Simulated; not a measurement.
# Pt4V4, PBE +U: a self-consistent calculation at fixed positions

Program: an electronic-structure code (development build), plane waves with its own PAW datasets. The cell matches entry 1538690 of the Crystallography Open Database, at 1.019 times its volume per atom.

## Input

Lengths are in Å, energies in eV and positions fractional. Keys for the starting density, mixing and convergence are left out.

```yaml
crystal:
  lattice:
    - [3.83378836, 3.83378836, 0.0]
    - [3.83378836, -3.83378836, 0.0]
    - [0.0, 0.0, 3.90422541]
  atoms:
    - { symbol: Pt, position: [0.0, 0.0, 0.0], spin: 0.0 }
    - { symbol: Pt, position: [0.5, 0.5, 0.0], spin: 0.0 }
    - { symbol: Pt, position: [0.0, 0.5, 0.0], spin: 0.0 }
    - { symbol: Pt, position: [0.5, 0.0, 0.0], spin: 0.0 }
    - { symbol: V, position: [0.25, 0.75, 0.5], spin: 2.0 }
    - { symbol: V, position: [0.75, 0.25, 0.5], spin: 2.0 }
    - { symbol: V, position: [0.25, 0.25, 0.5], spin: 2.0 }
    - { symbol: V, position: [0.75, 0.75, 0.5], spin: 2.0 }
kpoints:
  mp_grid: { grid: [4, 4, 5], shift: [0.0, 0.0, 0.0] }
magnetization:
  spin_polarized: true
scf:
  occupations: { method: fermi_dirac }
hamiltonian:
  pseudopotentials: { kind: paw }
  xc: pbe
  hubbard:
    projectors: all-electron-ortho-atomic
    sites: [{ species: V, l: d, u_eff: 2.02 }]
basis:
  ecutwfc: 420
```

## Result

- Free energy: -61737.8829 eV per cell, -7717.2354 eV per atom (its zero depends on the PAW datasets)
- Energy extrapolated to zero smearing: -61737.7796 eV per cell
- Valence electrons: 124
- k-points at the start of the run: 42 (the crystal's symmetry wasn't imposed)
- Spin: collinear
- Total spin moment of the cell: about -0.6 μB

Electrons near each atom are the smooth valence density's integral over a sphere (radii in Å: Pt 1.40, V 1.40). The spheres may overlap, only waves up to 11 Å⁻¹ are summed, and the values aren't ionic charges. The spin moments are the program's own, from other spheres that don't overlap.

| Atom | Electrons | Spin moment, μB |
|---|---|---|
| Pt 1 | 17.25 | 0.00 |
| Pt 2 | 17.25 | 0.00 |
| Pt 3 | 17.25 | 0.00 |
| Pt 4 | 17.25 | 0.00 |
| V 5 | 12.31 | 1.46 |
| V 6 | 12.34 | 1.82 |
| V 7 | 12.34 | -1.89 |
| V 8 | 12.34 | -1.89 |

Long-wave Fourier components of the smooth valence density, as its integral over the cell times exp(-iG·r), in electrons:

| h k l | d, Å | Re | Im |
|---|---|---|---|
| 0 1 0 | 5.422 | 0.00 | -0.03 |
| 1 0 0 | 5.422 | 0.00 | 0.03 |
| 0 0 1 | 3.904 | 13.6 | 0.00 |
| 1 1 0 | 3.834 | -0.04 | 0.00 |
| 1 -1 0 | 3.834 | 0.04 | 0.00 |
| 0 2 0 | 2.711 | 8.32 | 0.00 |
| 2 0 0 | 2.711 | 8.32 | 0.00 |
| 1 2 0 | 2.425 | 0.00 | -0.06 |
| 1 -2 0 | 2.425 | 0.00 | -0.06 |
| 2 1 0 | 2.425 | 0.00 | 0.06 |
| 2 -1 0 | 2.425 | 0.00 | -0.06 |
| 0 2 1 | 2.227 | 55.8 | 0.00 |
| 0 2 -1 | 2.227 | 55.8 | 0.00 |
| 2 0 1 | 2.227 | 55.8 | 0.00 |

This state isn't known to be the ground state.
